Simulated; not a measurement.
# Th6Ga4, PBE: a self-consistent calculation at fixed positions

Program: an electronic-structure code (development build), plane waves with its own PAW datasets. The cell matches entry 1522654 of the Crystallography Open Database, at 1.022 times its volume per atom.

## Input

Lengths are in Å, energies in eV and positions fractional. Keys for the starting density, mixing and convergence are left out.

```yaml
crystal:
  lattice:
    - [8.05701, 0.0, 0.0]
    - [0.0, 8.05701, 0.0]
    - [0.0, 0.0, 4.254101]
  atoms:
    - { symbol: Th, position: [0.0, 0.0, 0.0] }
    - { symbol: Th, position: [0.5, 0.5, 0.0] }
    - { symbol: Ga, position: [0.3827, 0.8827, 0.0] }
    - { symbol: Ga, position: [0.1173, 0.3827, 0.0] }
    - { symbol: Ga, position: [0.6173, 0.1173, 0.0] }
    - { symbol: Ga, position: [0.8827, 0.6173, 0.0] }
    - { symbol: Th, position: [0.1768, 0.6768, 0.5] }
    - { symbol: Th, position: [0.3232, 0.1768, 0.5] }
    - { symbol: Th, position: [0.8232, 0.3232, 0.5] }
    - { symbol: Th, position: [0.6768, 0.8232, 0.5] }
kpoints:
  mp_grid: { grid: [3, 3, 4], shift: [0.5, 0.5, 0.5] }
magnetization:
  spin_polarized: false
scf:
  occupations: { method: methfessel_paxton, width: 0.1587 }
  lower_state_search: "off"
hamiltonian:
  pseudopotentials: { kind: paw }
  xc: pbe
basis:
  ecutwfc: 420
```

## Result

- Free energy: -94538.1206 eV per cell, -9453.8121 eV per atom (its zero depends on the PAW datasets)
- Energy extrapolated to zero smearing: -94538.1077 eV per cell
- Valence electrons: 124
- k-points at the start of the run: 6
- Spin: not polarised

Electrons near each atom are the smooth valence density's integral over a sphere (radii in Å: Th 1.40, Ga 1.40). The spheres may overlap, only waves up to 11 Å⁻¹ are summed, and the values aren't ionic charges.

| Atom | Electrons |
|---|---|
| Th 1 | 8.57 |
| Th 2 | 8.57 |
| Ga 3 | 12.16 |
| Ga 4 | 12.16 |
| Ga 5 | 12.16 |
| Ga 6 | 12.16 |
| Th 7 | 8.53 |
| Th 8 | 8.53 |
| Th 9 | 8.53 |
| Th 10 | 8.53 |

Long-wave Fourier components of the smooth valence density, as its integral over the cell times exp(-iG·r), in electrons:

| h k l | d, Å | Re | Im |
|---|---|---|---|
| 1 1 0 | 5.697 | -15.1 | 0.00 |
| 1 -1 0 | 5.697 | -15.1 | 0.00 |
| 0 0 1 | 4.254 | 29.8 | 0.00 |
| 0 2 0 | 4.029 | 1.39 | 0.00 |
| 2 0 0 | 4.029 | 1.39 | 0.00 |
| 1 2 0 | 3.603 | 11.9 | 0.00 |
| 1 -2 0 | 3.603 | -11.9 | 0.00 |
| 2 1 0 | 3.603 | -11.9 | 0.00 |
| 2 -1 0 | 3.603 | 11.9 | 0.00 |
| 1 1 1 | 3.409 | -8.04 | 0.00 |
| 1 1 -1 | 3.409 | -8.04 | 0.00 |
| 1 -1 1 | 3.409 | -8.04 | 0.00 |
| 1 -1 -1 | 3.409 | -8.04 | 0.00 |
| 0 2 1 | 2.925 | 19.1 | 0.00 |

This state isn't known to be the ground state.
